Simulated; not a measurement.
# PaNa3F8, PBE +U: a self-consistent calculation at fixed positions

Program: an electronic-structure code (development build), plane waves with its own PAW datasets. The cell is strained, with displaced atoms. It was generated, and needn't be a real material.

## Input

Lengths are in Å, energies in eV and positions fractional. Keys for the starting density, mixing and convergence are left out.

```yaml
crystal:
  lattice:
    - [-0.063316, 5.521705, 0.022883]
    - [5.572267, -0.063316, 0.008751]
    - [2.745737, 2.706345, -5.615101]
  atoms:
    - { symbol: Pa, position: [0.983879, 0.969097, 0.040189] }
    - { symbol: Na, position: [0.74807, 0.234662, 0.510158] }
    - { symbol: Na, position: [0.252393, 0.752411, 0.497725] }
    - { symbol: F, position: [0.342492, 0.357081, 0.775175] }
    - { symbol: F, position: [0.343373, 0.885661, 0.77841] }
    - { symbol: F, position: [0.876806, 0.876469, 0.76551] }
    - { symbol: F, position: [0.878377, 0.335548, 0.757359] }
    - { symbol: F, position: [0.649757, 0.110998, 0.234947] }
    - { symbol: F, position: [0.671417, 0.671409, 0.201764] }
    - { symbol: F, position: [0.125747, 0.666362, 0.233326] }
    - { symbol: F, position: [0.124132, 0.086792, 0.249502] }
    - { symbol: Na, position: [0.496784, 0.504489, 0.984557] }
kpoints:
  mp_grid: { grid: [4, 4, 3], shift: [0.0, 0.5, 0.5] }
magnetization:
  spin_polarized: false
scf:
  occupations: { method: gaussian, width: 0.0864 }
  lower_state_search: "off"
hamiltonian:
  pseudopotentials: { kind: paw }
  xc: pbe
  hubbard:
    projectors: all-electron-ortho-atomic
    sites: [{ species: Pa, l: f, u_eff: 5.34 }]
basis:
  ecutwfc: 420
```

## Result

- Free energy: -24587.8586 eV per cell, -2048.9882 eV per atom (its zero depends on the PAW datasets)
- Energy extrapolated to zero smearing: -24587.8586 eV per cell
- Valence electrons: 96
- k-points at the start of the run: 24
- Spin: not polarised

Electrons near each atom are the smooth valence density's integral over a sphere (radii in Å: Pa 1.40, Na 1.40, F 0.96). The spheres may overlap, only waves up to 11 Å⁻¹ are summed, and the values aren't ionic charges.

| Atom | Electrons |
|---|---|
| Pa 1 | 9.78 |
| Na 2 | 8.26 |
| Na 3 | 8.28 |
| F 4 | 6.70 |
| F 5 | 6.71 |
| F 6 | 6.70 |
| F 7 | 6.69 |
| F 8 | 6.74 |
| F 9 | 6.82 |
| F 10 | 6.78 |
| F 11 | 6.75 |
| Na 12 | 8.27 |

Eigenvalues of the Hubbard occupation matrices (for one spin):

- Pa 1 5f: 0.05 0.05 0.06 0.07 0.07 0.09 0.15

Long-wave Fourier components of the smooth valence density, as its integral over the cell times exp(-iG·r), in electrons:

| h k l | d, Å | Re | Im |
|---|---|---|---|
| 0 0 1 | 5.631 | 7.23 | -0.55 |
| 0 1 0 | 5.000 | 7.64 | 3.71 |
| 0 1 1 | 4.987 | 5.35 | -1.28 |
| 1 0 0 | 4.973 | 4.75 | 0.63 |
| 1 0 1 | 4.941 | 1.81 | -1.72 |
| 1 -1 0 | 3.967 | -0.08 | -0.58 |
| 1 1 1 | 3.877 | -0.42 | 0.66 |
| 1 -1 -1 | 3.248 | 28.6 | -0.29 |
| 1 -1 1 | 3.237 | 24.2 | -1.43 |
| 1 1 0 | 3.205 | 25.9 | 2.85 |
| 1 1 2 | 3.182 | 23.4 | -0.17 |
| 0 1 -1 | 3.118 | -8.50 | 6.69 |
| 1 0 -1 | 3.116 | -5.42 | 2.89 |
| 0 1 2 | 3.108 | -5.34 | -1.16 |

This state isn't known to be the ground state.
